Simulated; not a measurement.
# BiNaF6, r2SCAN: a self-consistent calculation at fixed positions

Program: an electronic-structure code (development build), plane waves with its own PAW datasets. The cell is a slab in vacuum. It was generated, and needn't be a real material.

## Input

Lengths are in Å, energies in eV and positions fractional. Keys for the starting density, mixing and convergence are left out.

```yaml
crystal:
  lattice:
    - [5.538663, 0.0, 0.0]
    - [-0.012969, 8.439769, 0.0]
    - [0.0, 0.0, 11.882061]
  atoms:
    - { symbol: Bi, position: [0.254343, 0.767666, 0.125636] }
    - { symbol: Na, position: [0.254559, 0.275276, 0.126228] }
    - { symbol: F, position: [0.073322, 0.988606, 0.144433] }
    - { symbol: F, position: [0.648864, 0.1741, 0.0365] }
    - { symbol: F, position: [0.547805, 0.892732, 0.193955] }
    - { symbol: F, position: [0.449229, 0.551309, 0.112436] }
    - { symbol: F, position: [0.868729, 0.368052, 0.221852] }
    - { symbol: F, position: [0.958533, 0.653217, 0.058577] }
kpoints:
  mp_grid: { grid: [3, 2, 1], shift: [0.5, 0.0, 0.0] }
magnetization:
  spin_polarized: false
scf:
  occupations: { method: fermi_dirac }
  lower_state_search: "off"
hamiltonian:
  pseudopotentials: { kind: paw }
  xc: r2scan
basis:
  ecutwfc: 500
```

## Result

- Free energy: -18752.0017 eV per cell, -2344.0002 eV per atom (its zero depends on the PAW datasets)
- Energy extrapolated to zero smearing: -18751.8015 eV per cell
- Valence electrons: 66
- k-points at the start of the run: 4
- Spin: not polarised

Electrons near each atom are the smooth valence density's integral over a sphere (radii in Å: Bi 1.40, Na 1.40, F 0.96). The spheres may overlap, only waves up to 11 Å⁻¹ are summed, and the values aren't ionic charges.

| Atom | Electrons |
|---|---|
| Bi 1 | 12.64 |
| Na 2 | 8.08 |
| F 3 | 6.64 |
| F 4 | 6.46 |
| F 5 | 6.63 |
| F 6 | 6.64 |
| F 7 | 6.47 |
| F 8 | 6.65 |

Long-wave Fourier components of the smooth valence density, as its integral over the cell times exp(-iG·r), in electrons:

| h k l | d, Å | Re | Im |
|---|---|---|---|
| 0 0 1 | 11.882 | 42.3 | -43.5 |
| 0 1 0 | 8.440 | 0.42 | 6.04 |
| 0 1 1 | 6.881 | 4.25 | 3.87 |
| 0 1 -1 | 6.881 | -4.73 | 5.92 |
| 0 0 2 | 5.941 | -1.21 | -47.1 |
| 1 0 0 | 5.539 | -0.25 | -10.1 |
| 1 0 1 | 5.020 | -9.19 | -8.27 |
| 1 0 -1 | 5.020 | 7.77 | -8.13 |
| 0 1 2 | 4.858 | 5.47 | -0.39 |
| 0 1 -2 | 4.858 | -10.3 | 1.24 |
| 1 -1 0 | 4.634 | -10.9 | -1.03 |
| 1 1 0 | 4.627 | 7.95 | -1.36 |
| 1 -1 1 | 4.317 | -2.58 | 2.37 |
| 1 -1 -1 | 4.317 | -7.81 | -9.88 |

This state isn't known to be the ground state.
